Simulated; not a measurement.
# YO3V, a composed functional: a self-consistent calculation at fixed positions

Program: an electronic-structure code (development build), plane waves with its own PAW datasets. The cell is a known structure type with other elements put in, then strained and with its atoms displaced. It was generated, and needn't be a real material.

## Input

Lengths are in Å, energies in eV and positions fractional. Keys for the starting density, mixing and convergence are left out.

```yaml
crystal:
  lattice:
    - [3.823377, -0.007756, 0.009593]
    - [-0.007756, 3.862423, -0.003122]
    - [0.009593, -0.003122, 3.776088]
  atoms:
    - { symbol: "Y", position: [0.05997, 0.082734, 0.979407] }
    - { symbol: O, position: [0.462455, 0.533123, 0.016831] }
    - { symbol: O, position: [0.008086, 0.446223, 0.558507] }
    - { symbol: O, position: [0.5057, 0.027739, 0.488238] }
    - { symbol: V, position: [0.505745, 0.517883, 0.476335] }
kpoints:
  mp_grid: { grid: [3, 3, 3], shift: [0, 0, 0] }
magnetization:
  spin_polarized: false
scf:
  occupations: { method: fermi_dirac }
hamiltonian:
  pseudopotentials: { kind: paw }
  xc: { preset: r2scan0, exx: 0.165 }
basis:
  ecutwfc: 500
```

## Result

The hybrid ran on the mesh above. Its free energy and density were then corrected to a 5×5×5 mesh, by adding the change that an r2SCAN run showed between the two meshes.

- Free energy: -8486.1453 eV per cell, -1697.2291 eV per atom (its zero depends on the PAW datasets)
- Valence electrons: 42
- k-points at the start of the run: 14
- Spin: not polarised

Electrons near each atom are the smooth valence density's integral over a sphere (radii in Å: Y 1.40, O 0.95, V 1.40). The spheres may overlap, only waves up to 11 Å⁻¹ are summed, and the values aren't ionic charges.

| Atom | Electrons |
|---|---|
| Y 1 | 8.81 |
| O 2 | 5.88 |
| O 3 | 5.85 |
| O 4 | 5.81 |
| V 5 | 13.78 |

Long-wave Fourier components of the smooth valence density, as the integral over the cell of the density times exp(-iG·r), in electrons:

| h k l | d, Å | Re | Im |
|---|---|---|---|
| 0 1 0 | 3.862 | -8.62 | -3.81 |
| 1 0 0 | 3.823 | -8.41 | -3.40 |
| 0 0 1 | 3.776 | -7.90 | 0.36 |
| 1 -1 0 | 2.723 | 7.93 | 4.14 |
| 1 1 0 | 2.712 | 6.45 | -5.01 |
| 0 1 -1 | 2.702 | 6.06 | -0.55 |
| 0 1 1 | 2.698 | 7.75 | 0.14 |
| 1 0 1 | 2.693 | 8.19 | 1.09 |
| 1 0 -1 | 2.680 | 7.67 | -6.88 |
| 1 -1 1 | 2.213 | 6.24 | -1.07 |
| 1 1 1 | 2.205 | 6.55 | -3.45 |
| 1 -1 -1 | 2.204 | 7.07 | 2.50 |
| 1 1 -1 | 2.200 | 5.15 | 0.64 |
| 0 2 0 | 1.931 | 14.2 | -3.80 |

This state isn't known to be the ground state.
